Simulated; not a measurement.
# Ca2Cl2F2, PBE: a self-consistent calculation at fixed positions

Program: an electronic-structure code (development build), plane waves with its own PAW datasets. The cell is strained, with displaced atoms. It was generated, and needn't be a real material.

## Input

Lengths are in Å, energies in eV and positions fractional. Keys for the starting density, mixing and convergence are left out.

```yaml
crystal:
  lattice:
    - [3.837616, -0.02517, 0.048153]
    - [-0.02517, 3.833117, 0.012037]
    - [0.084311, 0.021076, 6.725526]
  atoms:
    - { symbol: Ca, position: [0.25542, 0.260896, 0.179203] }
    - { symbol: Ca, position: [0.765903, 0.706527, 0.80587] }
    - { symbol: Cl, position: [0.273152, 0.262675, 0.651117] }
    - { symbol: Cl, position: [0.755014, 0.779774, 0.369075] }
    - { symbol: F, position: [0.782063, 0.238011, 0.989673] }
    - { symbol: F, position: [0.29572, 0.785747, 0.984652] }
kpoints:
  mp_grid: { grid: [5, 5, 3], shift: [0.5, 0.0, 0.5] }
magnetization:
  spin_polarized: false
scf:
  occupations: { method: fermi_dirac }
  lower_state_search: "off"
hamiltonian:
  pseudopotentials: { kind: paw }
  xc: pbe
basis:
  ecutwfc: 420
```

## Result

- Free energy: -7422.3916 eV per cell, -1237.0653 eV per atom (its zero depends on the PAW datasets)
- Energy extrapolated to zero smearing: -7422.3916 eV per cell
- Valence electrons: 48
- k-points at the start of the run: 38
- Spin: not polarised

Electrons near each atom are the smooth valence density's integral over a sphere (radii in Å: Ca 1.40, Cl 1.28, F 0.96). The spheres may overlap, only waves up to 11 Å⁻¹ are summed, and the values aren't ionic charges.

| Atom | Electrons |
|---|---|
| Ca 1 | 8.47 |
| Ca 2 | 8.59 |
| Cl 3 | 6.30 |
| Cl 4 | 6.26 |
| F 5 | 6.77 |
| F 6 | 6.76 |

Long-wave Fourier components of the smooth valence density, as its integral over the cell times exp(-iG·r), in electrons:

| h k l | d, Å | Re | Im |
|---|---|---|---|
| 0 0 1 | 6.724 | 12.2 | 1.93 |
| 1 0 0 | 3.837 | -0.60 | 0.15 |
| 0 1 0 | 3.833 | 0.04 | -0.42 |
| 1 0 1 | 3.369 | -4.84 | -0.72 |
| 0 0 2 | 3.362 | 1.30 | 1.28 |
| 0 1 1 | 3.339 | -4.24 | -2.97 |
| 0 1 -1 | 3.321 | 5.56 | 0.78 |
| 1 0 -1 | 3.297 | 4.61 | -0.90 |
| 1 -1 0 | 2.730 | 5.81 | 0.33 |
| 1 1 0 | 2.694 | -6.28 | -2.24 |
| 1 0 2 | 2.561 | -12.5 | 0.93 |
| 1 -1 1 | 2.541 | -7.32 | 0.29 |
| 0 1 2 | 2.536 | -9.47 | 0.35 |
| 1 1 1 | 2.520 | 10.2 | -3.49 |

This state isn't known to be the ground state.
